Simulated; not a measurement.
# ZnAl2Se4, PBE with spin-orbit coupling: a self-consistent calculation at fixed positions

Program: an electronic-structure code (development build), plane waves with its own PAW datasets. The cell is strained, with displaced atoms. It was generated, and needn't be a real material.

## Input

Lengths are in Å, energies in eV and positions fractional. Keys for the starting density, mixing and convergence are left out.

```yaml
crystal:
  lattice:
    - [-0.095316, 5.704542, 0.05416]
    - [5.48043, -0.095316, -0.064057]
    - [2.755997, 2.750974, -5.511681]
  atoms:
    - { symbol: Zn, position: [0.997983, 0.998759, 0.002612] }
    - { symbol: Al, position: [0.77353, 0.283035, 0.476044] }
    - { symbol: Se, position: [0.359217, 0.386616, 0.741655] }
    - { symbol: Se, position: [0.612163, 0.137806, 0.236512] }
    - { symbol: Se, position: [0.86618, 0.87441, 0.726974] }
    - { symbol: Se, position: [0.130323, 0.615394, 0.241962] }
    - { symbol: Al, position: [0.493018, 0.459026, 0.013567] }
kpoints:
  mp_grid: { grid: [4, 4, 3], shift: [0.5, 0.5, 0.0] }
magnetization:
  noncollinear: true
  spin_orbit: true
scf:
  occupations: { method: gaussian, width: 0.1532 }
hamiltonian:
  pseudopotentials: { kind: paw_fr }
  xc: pbe
basis:
  ecutwfc: 420
```

## Result

- Free energy: -26275.9509 eV per cell, -3753.7073 eV per atom (its zero depends on the PAW datasets)
- Energy extrapolated to zero smearing: -26275.9509 eV per cell
- Valence electrons: 82
- k-points at the start of the run: 24
- Spin: spinor wavefunctions, with every site's spin moment under 0.01 μB

Electrons near each atom are the smooth valence density's integral over a sphere (radii in Å: Zn 1.40, Al 1.40, Se 1.40). The spheres may overlap, only waves up to 11 Å⁻¹ are summed, and the values aren't ionic charges.

| Atom | Electrons |
|---|---|
| Zn 1 | 11.31 |
| Al 2 | 2.29 |
| Se 3 | 15.11 |
| Se 4 | 15.25 |
| Se 5 | 15.09 |
| Se 6 | 15.24 |
| Al 7 | 2.46 |

Long-wave Fourier components of the smooth valence density, as its integral over the cell times exp(-iG·r), in electrons:

| h k l | d, Å | Re | Im |
|---|---|---|---|
| 0 0 1 | 5.505 | 9.65 | -0.58 |
| 1 0 0 | 5.102 | 8.33 | 0.05 |
| 1 0 1 | 5.025 | 6.75 | -0.71 |
| 0 1 1 | 4.949 | 6.14 | 0.37 |
| 0 1 0 | 4.860 | 6.37 | -2.29 |
| 1 -1 0 | 4.018 | 9.41 | 1.71 |
| 1 1 1 | 3.885 | 9.55 | -1.01 |
| 1 -1 -1 | 3.293 | 9.69 | -46.0 |
| 1 -1 1 | 3.200 | 2.77 | 44.5 |
| 1 1 2 | 3.179 | 18.5 | -44.4 |
| 1 1 0 | 3.169 | 8.42 | 45.4 |
| 1 0 -1 | 3.112 | 7.35 | -1.83 |
| 0 1 2 | 3.081 | 10.9 | -1.72 |
| 1 0 2 | 3.060 | 10.6 | 1.16 |

This state isn't known to be the ground state.
